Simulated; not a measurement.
# FeO2Cr, PBEsol: a self-consistent calculation at fixed positions

Program: an electronic-structure code (development build), plane waves with its own PAW datasets. The cell is a known structure type with other elements put in, at an estimated volume. It was generated, and needn't be a real material.

## Input

Lengths are in Å, energies in eV and positions fractional. Keys for the starting density, mixing and convergence are left out.

```yaml
crystal:
  lattice:
    - [1.48932477, 2.57958217, 0.0]
    - [-1.48932477, 2.57958217, 0.0]
    - [-1.48932477, 0.8598571, 5.61668449]
  atoms:
    - { symbol: Fe, position: [0.5, 0.0, 0.5], spin: 4, spin_axis: [1.0, 0.0, 0.0] }
    - { symbol: O, position: [0.104, 0.792, 0.312] }
    - { symbol: O, position: [0.896, 0.208, 0.688] }
    - { symbol: Cr, position: [0.0, 0.0, 0.0], spin: 3, spin_axis: [1.0, 0.0, 0.0] }
kpoints:
  mp_grid: { grid: [7, 7, 3], shift: [0.0, 0.0, 0.5] }
magnetization:
  noncollinear: true
  spin_orbit: false
  spin_spiral: { q: [0.0, 0.0, 0.5] }
scf:
  occupations: { method: fermi_dirac }
hamiltonian:
  pseudopotentials: { kind: paw }
  xc: pbesol
basis:
  ecutwfc: 420
```

## Result

- Free energy: -8918.2518 eV per cell, -2229.5630 eV per atom (its zero depends on the PAW datasets)
- Energy extrapolated to zero smearing: -8918.1900 eV per cell
- Valence electrons: 42
- k-points at the start of the run: 44
- Spin: spinor wavefunctions

Electrons near each atom are the smooth valence density's integral over a sphere (radii in Å: Fe 1.40, O 0.95, Cr 1.40). The spheres may overlap, only waves up to 11 Å⁻¹ are summed, and the values aren't ionic charges. The spin moments are the program's own, under a smooth weight round each atom that overlaps its neighbours', so an atom can show some of a neighbour's spin and they needn't add up to the total. Each is in the spiral's frame at its atom.

| Atom | Electrons | Spin moment (x, y, z), μB |
|---|---|---|
| Fe 1 | 16.06 | 3.17, 0.00, 0.00 |
| O 2 | 5.79 | 0.45, 0.10, 0.00 |
| O 3 | 5.79 | 0.45, -0.10, 0.00 |
| Cr 4 | 14.27 | 2.05, 0.00, 0.00 |

Long-wave Fourier components of the smooth valence density, as its integral over the cell times exp(-iG·r), in electrons:

| h k l | d, Å | Re | Im |
|---|---|---|---|
| 0 0 1 | 5.617 | -6.17 | 0.00 |
| 0 0 2 | 2.808 | 13.8 | 0.00 |
| 0 1 1 | 2.550 | 4.28 | 0.00 |
| 1 1 0 | 2.550 | 4.28 | 0.00 |
| 1 0 0 | 2.550 | 4.28 | 0.00 |
| 1 1 1 | 2.467 | 20.0 | 0.00 |
| 0 1 0 | 2.467 | 20.0 | 0.00 |
| 1 0 -1 | 2.467 | 20.0 | 0.00 |
| 0 1 2 | 2.200 | 10.6 | 0.00 |
| 1 1 -1 | 2.200 | 10.6 | 0.00 |
| 1 0 1 | 2.200 | 10.6 | 0.00 |
| 0 1 -1 | 2.048 | -7.98 | 0.00 |
| 1 0 -2 | 2.048 | -7.98 | 0.00 |
| 1 1 2 | 2.048 | -7.98 | 0.00 |

This state isn't known to be the ground state.
